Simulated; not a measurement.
# P4Cu4Th2, PBE: a self-consistent calculation at fixed positions

Program: an electronic-structure code (development build), plane waves with its own PAW datasets. The cell is strained, with displaced atoms. It was generated, and needn't be a real material.

## Input

Lengths are in Å, energies in eV and positions fractional. Keys for the starting density, mixing and convergence are left out.

```yaml
crystal:
  lattice:
    - [6.042028, 3.443903, 0.207524]
    - [-2.106759, 3.60455, 0.034306]
    - [0.139095, 0.143926, 6.57481]
  atoms:
    - { symbol: P, position: [0.166738, 0.515469, 0.274068] }
    - { symbol: P, position: [0.668144, 0.993578, 0.260027] }
    - { symbol: P, position: [0.33806, 0.984694, 0.7457] }
    - { symbol: P, position: [0.834792, 0.506714, 0.73957] }
    - { symbol: Cu, position: [0.170594, 0.504429, 0.639076] }
    - { symbol: Cu, position: [0.656481, 0.982606, 0.63337] }
    - { symbol: Cu, position: [0.335628, 0.972561, 0.359735] }
    - { symbol: Cu, position: [0.831467, 0.503486, 0.360697] }
    - { symbol: Th, position: [0.992132, 0.991116, 0.988586] }
    - { symbol: Th, position: [0.493228, 0.507169, 0.002085] }
kpoints:
  mp_grid: { grid: [3, 4, 3], shift: [0.0, 0.5, 0.5] }
magnetization:
  spin_polarized: false
scf:
  occupations: { method: fermi_dirac }
  lower_state_search: "off"
hamiltonian:
  pseudopotentials: { kind: paw }
  xc: pbe
basis:
  ecutwfc: 420
```

## Result

- Free energy: -55998.1216 eV per cell, -5599.8122 eV per atom (its zero depends on the PAW datasets)
- Energy extrapolated to zero smearing: -55998.1155 eV per cell
- Valence electrons: 120
- k-points at the start of the run: 18
- Spin: not polarised

Electrons near each atom are the smooth valence density's integral over a sphere (radii in Å: P 1.39, Cu 1.40, Th 1.40). The spheres may overlap, only waves up to 11 Å⁻¹ are summed, and the values aren't ionic charges.

| Atom | Electrons |
|---|---|
| P 1 | 4.73 |
| P 2 | 4.76 |
| P 3 | 4.80 |
| P 4 | 4.74 |
| Cu 5 | 18.60 |
| Cu 6 | 18.59 |
| Cu 7 | 18.59 |
| Cu 8 | 18.57 |
| Th 9 | 8.56 |
| Th 10 | 8.58 |

Long-wave Fourier components of the smooth valence density, as its integral over the cell times exp(-iG·r), in electrons:

| h k l | d, Å | Re | Im |
|---|---|---|---|
| 1 0 0 | 6.945 | -1.81 | -0.47 |
| 0 0 1 | 6.565 | -29.0 | 0.05 |
| 1 0 1 | 4.919 | 2.05 | 0.24 |
| 1 0 -1 | 4.636 | 0.02 | 0.00 |
| 0 1 0 | 4.174 | -0.34 | 6.95 |
| 1 -1 0 | 3.596 | -27.5 | 2.25 |
| 1 1 0 | 3.560 | -25.0 | -1.54 |
| 0 1 1 | 3.550 | 0.86 | -2.75 |
| 0 1 -1 | 3.496 | -0.56 | -2.91 |
| 2 0 0 | 3.473 | -24.5 | 0.61 |
| 0 0 2 | 3.283 | -9.41 | 0.88 |
| 1 1 1 | 3.190 | -4.45 | -1.13 |
| 1 -1 1 | 3.175 | -2.91 | 0.83 |
| 2 0 1 | 3.148 | 59.5 | 3.12 |

This state isn't known to be the ground state.
